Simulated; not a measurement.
# Pt4Zr4Sb4, PBE: a self-consistent calculation at fixed positions

Program: an electronic-structure code (development build), plane waves with its own PAW datasets. The cell is a known structure type with other elements put in, then strained and with its atoms displaced. It was generated, and needn't be a real material.

## Input

Lengths are in Å, energies in eV and positions fractional. Keys for the starting density, mixing and convergence are left out.

```yaml
crystal:
  lattice:
    - [7.188197, -0.042571, -0.109493]
    - [-0.025178, 4.039168, 0.033194]
    - [-0.125136, 0.064143, 8.418066]
  atoms:
    - { symbol: Pt, position: [0.206918, 0.256776, 0.049842] }
    - { symbol: Pt, position: [0.334303, 0.784762, 0.549813] }
    - { symbol: Pt, position: [0.647086, 0.214403, 0.435526] }
    - { symbol: Pt, position: [0.850403, 0.748909, 0.910105] }
    - { symbol: Zr, position: [0.045299, 0.309534, 0.699249] }
    - { symbol: Zr, position: [0.460087, 0.711459, 0.23561] }
    - { symbol: Zr, position: [0.507545, 0.246405, 0.808542] }
    - { symbol: Zr, position: [0.972785, 0.704267, 0.374696] }
    - { symbol: Sb, position: [0.258397, 0.280282, 0.371781] }
    - { symbol: Sb, position: [0.255389, 0.812823, 0.851537] }
    - { symbol: Sb, position: [0.783165, 0.240755, 0.124804] }
    - { symbol: Sb, position: [0.722604, 0.744917, 0.593608] }
kpoints:
  mp_grid: { grid: [3, 5, 2], shift: [0.5, 0.5, 0.0] }
magnetization:
  spin_polarized: false
scf:
  occupations: { method: fermi_dirac }
  lower_state_search: "off"
hamiltonian:
  pseudopotentials: { kind: paw }
  xc: pbe
basis:
  ecutwfc: 420
```

## Result

- Free energy: -92769.4308 eV per cell, -7730.7859 eV per atom (its zero depends on the PAW datasets)
- Energy extrapolated to zero smearing: -92769.3176 eV per cell
- Valence electrons: 180
- k-points at the start of the run: 16
- Spin: not polarised

Electrons near each atom are the smooth valence density's integral over a sphere (radii in Å: Pt 1.40, Zr 1.40, Sb 1.40). The spheres may overlap, only waves up to 11 Å⁻¹ are summed, and the values aren't ionic charges.

| Atom | Electrons |
|---|---|
| Pt 1 | 17.05 |
| Pt 2 | 17.29 |
| Pt 3 | 17.31 |
| Pt 4 | 16.93 |
| Zr 5 | 10.03 |
| Zr 6 | 10.10 |
| Zr 7 | 10.05 |
| Zr 8 | 10.15 |
| Sb 9 | 13.66 |
| Sb 10 | 13.63 |
| Sb 11 | 13.16 |
| Sb 12 | 13.62 |

Long-wave Fourier components of the smooth valence density, as its integral over the cell times exp(-iG·r), in electrons:

| h k l | d, Å | Re | Im |
|---|---|---|---|
| 0 0 1 | 8.414 | -10.4 | 3.35 |
| 1 0 0 | 7.185 | -4.96 | -7.33 |
| 1 0 -1 | 5.547 | 16.1 | -7.31 |
| 1 0 1 | 5.385 | 19.0 | 1.27 |
| 0 0 2 | 4.207 | 17.9 | 14.0 |
| 0 1 0 | 4.039 | 0.77 | -0.59 |
| 1 0 -2 | 3.679 | -4.50 | 2.12 |
| 0 1 1 | 3.663 | -21.4 | -5.08 |
| 0 1 -1 | 3.619 | 23.1 | -14.3 |
| 2 0 0 | 3.593 | -37.3 | 8.22 |
| 1 0 2 | 3.584 | 7.71 | 4.03 |
| 1 -1 0 | 3.538 | -2.54 | -3.06 |
| 1 1 0 | 3.503 | -9.59 | 1.91 |
| 2 0 -1 | 3.340 | -3.13 | 6.87 |

This state isn't known to be the ground state.
